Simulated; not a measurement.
# LaSe, PBE: a self-consistent calculation at fixed positions

Program: an electronic-structure code (development build), plane waves with its own PAW datasets. The cell is a known structure type with other elements put in, then strained and with its atoms displaced. It was generated, and needn't be a real material.

## Input

Lengths are in Å, energies in eV and positions fractional. Keys for the starting density, mixing and convergence are left out.

```yaml
crystal:
  lattice:
    - [-0.008647, 2.929846, 2.918288]
    - [2.926775, -0.023214, 2.932855]
    - [2.947033, 2.96467, -0.043472]
  atoms:
    - { symbol: La, position: [0.002859, 0.01181, 0.988368] }
    - { symbol: Se, position: [0.52319, 0.358646, 0.55186] }
kpoints:
  mp_grid: { grid: [5, 5, 5], shift: [0.5, 0.0, 0.0] }
magnetization:
  spin_polarized: false
scf:
  occupations: { method: fermi_dirac }
  lower_state_search: "off"
hamiltonian:
  pseudopotentials: { kind: paw }
  xc: pbe
basis:
  ecutwfc: 420
```

## Result

- Free energy: -11721.9028 eV per cell, -5860.9514 eV per atom (its zero depends on the PAW datasets)
- Energy extrapolated to zero smearing: -11721.8767 eV per cell
- Valence electrons: 27
- k-points at the start of the run: 63
- Spin: not polarised

Electrons near each atom are the smooth valence density's integral over a sphere (radii in Å: La 1.40, Se 1.40). The spheres may overlap, only waves up to 11 Å⁻¹ are summed, and the values aren't ionic charges.

| Atom | Electrons |
|---|---|
| La 1 | 8.44 |
| Se 2 | 15.39 |

Long-wave Fourier components of the smooth valence density, as its integral over the cell times exp(-iG·r), in electrons:

| h k l | d, Å | Re | Im |
|---|---|---|---|
| 0 0 1 | 3.443 | -6.28 | 4.20 |
| 0 1 0 | 3.412 | -2.51 | -9.56 |
| 1 0 0 | 3.390 | -6.78 | 1.63 |
| 1 1 1 | 3.376 | -5.89 | -4.88 |
| 1 0 1 | 2.958 | 13.6 | -4.71 |
| 1 1 0 | 2.947 | 11.8 | 6.95 |
| 0 1 1 | 2.941 | 13.0 | 5.75 |
| 0 1 -1 | 2.109 | 4.55 | 7.45 |
| 1 0 -1 | 2.092 | 9.62 | 1.31 |
| 1 1 2 | 2.090 | 9.75 | 0.82 |
| 1 -1 0 | 2.082 | 5.79 | -6.90 |
| 1 2 1 | 2.072 | 3.71 | 7.64 |
| 2 1 1 | 2.068 | 9.31 | 2.10 |
| 1 0 2 | 1.796 | -3.96 | 5.05 |

This state isn't known to be the ground state.
